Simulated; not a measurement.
# Ge4Cu2Y2, r2SCAN +U: a self-consistent calculation at fixed positions

Program: an electronic-structure code (development build), plane waves with its own PAW datasets. The cell is a known structure type with other elements put in, then strained and with its atoms displaced. It was generated, and needn't be a real material.

## Input

Lengths are in Å, energies in eV and positions fractional. Keys for the starting density, mixing and convergence are left out.

```yaml
crystal:
  lattice:
    - [2.68489, 2.728452, 0.014225]
    - [2.681994, -2.725587, 0.002596]
    - [-0.030824, -0.021083, -9.899599]
  atoms:
    - { symbol: Ge, position: [0.273262, 0.271892, 0.996669] }
    - { symbol: Ge, position: [0.695451, 0.773697, 0.990441] }
    - { symbol: Cu, position: [0.213487, 0.225285, 0.483149] }
    - { symbol: Cu, position: [0.669731, 0.765437, 0.519264] }
    - { symbol: "Y", position: [0.234168, 0.827253, 0.78615] }
    - { symbol: "Y", position: [0.726971, 0.226569, 0.23661] }
    - { symbol: Ge, position: [0.265318, 0.736495, 0.362372] }
    - { symbol: Ge, position: [0.716786, 0.20952, 0.63982] }
kpoints:
  mp_grid: { grid: [5, 5, 2], shift: [0.5, 0.5, 0.0] }
magnetization:
  spin_polarized: false
scf:
  occupations: { method: fermi_dirac }
  lower_state_search: "off"
hamiltonian:
  pseudopotentials: { kind: paw }
  xc: r2scan
  hubbard:
    projectors: all-electron-ortho-atomic
    sites: [{ species: Cu, l: d, u_eff: 5.33 }]
basis:
  ecutwfc: 500
```

## Result

- Free energy: -38194.0932 eV per cell, -4774.2616 eV per atom (its zero depends on the PAW datasets)
- Energy extrapolated to zero smearing: -38194.0327 eV per cell
- Valence electrons: 116
- k-points at the start of the run: 26
- Spin: not polarised

Electrons near each atom are the smooth valence density's integral over a sphere (radii in Å: Ge 1.40, Cu 1.40, Y 1.40). The spheres may overlap, only waves up to 11 Å⁻¹ are summed, and the values aren't ionic charges.

| Atom | Electrons |
|---|---|
| Ge 1 | 13.15 |
| Ge 2 | 13.15 |
| Cu 3 | 19.07 |
| Cu 4 | 19.24 |
| Y 5 | 9.02 |
| Y 6 | 8.90 |
| Ge 7 | 13.44 |
| Ge 8 | 13.44 |

Eigenvalues of the Hubbard occupation matrices (for one spin):

- Cu 3 3d: 0.97 0.97 0.97 0.99 0.99
- Cu 4 3d: 0.96 0.97 0.98 0.99 0.99

Long-wave Fourier components of the smooth valence density, as its integral over the cell times exp(-iG·r), in electrons:

| h k l | d, Å | Re | Im |
|---|---|---|---|
| 0 0 1 | 9.899 | -24.0 | 1.26 |
| 0 0 2 | 4.950 | 37.9 | 3.70 |
| 1 0 0 | 3.827 | -13.1 | -2.39 |
| 0 1 0 | 3.823 | 10.1 | -0.25 |
| 1 0 -1 | 3.579 | 8.47 | 1.33 |
| 0 1 -1 | 3.568 | -4.68 | -4.40 |
| 0 1 1 | 3.565 | -3.67 | 5.05 |
| 1 0 1 | 3.561 | -6.51 | -0.59 |
| 0 0 3 | 3.300 | 3.96 | 3.88 |
| 1 0 -2 | 3.039 | -35.1 | -6.07 |
| 0 1 -2 | 3.028 | 16.3 | 3.09 |
| 0 1 2 | 3.024 | -15.5 | -0.96 |
| 1 0 2 | 3.017 | 20.0 | 0.67 |
| 1 -1 0 | 2.727 | 16.1 | 12.7 |

This state isn't known to be the ground state.
